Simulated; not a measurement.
# Nd3GaN, PBE: a self-consistent calculation at fixed positions

Program: an electronic-structure code (development build), plane waves with its own PAW datasets. The cell is strained, with displaced atoms. It was generated, and needn't be a real material.

## Input

Lengths are in Å, energies in eV and positions fractional. Keys for the starting density, mixing and convergence are left out.

```yaml
crystal:
  lattice:
    - [5.185075, -0.033461, 0.005314]
    - [-0.033461, 5.016918, -0.04832]
    - [0.005314, -0.04832, 5.053934]
  atoms:
    - { symbol: Nd, position: [0.002923, 0.534268, 0.489256] }
    - { symbol: Nd, position: [0.496554, 0.021057, 0.52137] }
    - { symbol: Nd, position: [0.499638, 0.498589, 0.995151] }
    - { symbol: Ga, position: [0.487661, 0.513794, 0.483829] }
    - { symbol: "N", position: [0.993039, 0.007753, 0.01399] }
kpoints:
  mp_grid: { grid: [4, 4, 4], shift: [0.0, 0.0, 0.0] }
magnetization:
  spin_polarized: false
scf:
  occupations: { method: fermi_dirac }
  lower_state_search: "off"
hamiltonian:
  pseudopotentials: { kind: paw }
  xc: pbe
basis:
  ecutwfc: 420
```

## Result

- Free energy: -26149.5901 eV per cell, -5229.9180 eV per atom (its zero depends on the PAW datasets)
- Energy extrapolated to zero smearing: -26148.7803 eV per cell
- Valence electrons: 60
- k-points at the start of the run: 36
- Spin: not polarised

Electrons near each atom are the smooth valence density's integral over a sphere (radii in Å: Nd 1.40, Ga 1.40, N 1.02). The spheres may overlap, only waves up to 11 Å⁻¹ are summed, and the values aren't ionic charges.

| Atom | Electrons |
|---|---|
| Nd 1 | 11.70 |
| Nd 2 | 11.78 |
| Nd 3 | 11.77 |
| Ga 4 | 13.16 |
| N 5 | 4.24 |

Long-wave Fourier components of the smooth valence density, as its integral over the cell times exp(-iG·r), in electrons:

| h k l | d, Å | Re | Im |
|---|---|---|---|
| 1 0 0 | 5.185 | -17.4 | -1.15 |
| 0 0 1 | 5.053 | -17.1 | -0.56 |
| 0 1 0 | 5.016 | -17.0 | 1.51 |
| 1 -1 0 | 3.629 | 6.25 | -0.83 |
| 1 0 1 | 3.622 | 5.95 | 0.08 |
| 1 0 -1 | 3.615 | 6.06 | 2.45 |
| 0 1 -1 | 3.595 | 5.66 | -3.81 |
| 1 1 0 | 3.582 | 6.43 | 2.71 |
| 0 1 1 | 3.526 | 6.35 | 0.21 |
| 1 -1 1 | 2.969 | 13.8 | -0.40 |
| 1 1 -1 | 2.939 | 13.2 | -0.61 |
| 1 -1 -1 | 2.926 | 13.0 | 2.42 |
| 1 1 1 | 2.905 | 13.0 | -3.46 |
| 2 0 0 | 2.592 | 27.0 | 1.62 |

This state isn't known to be the ground state.
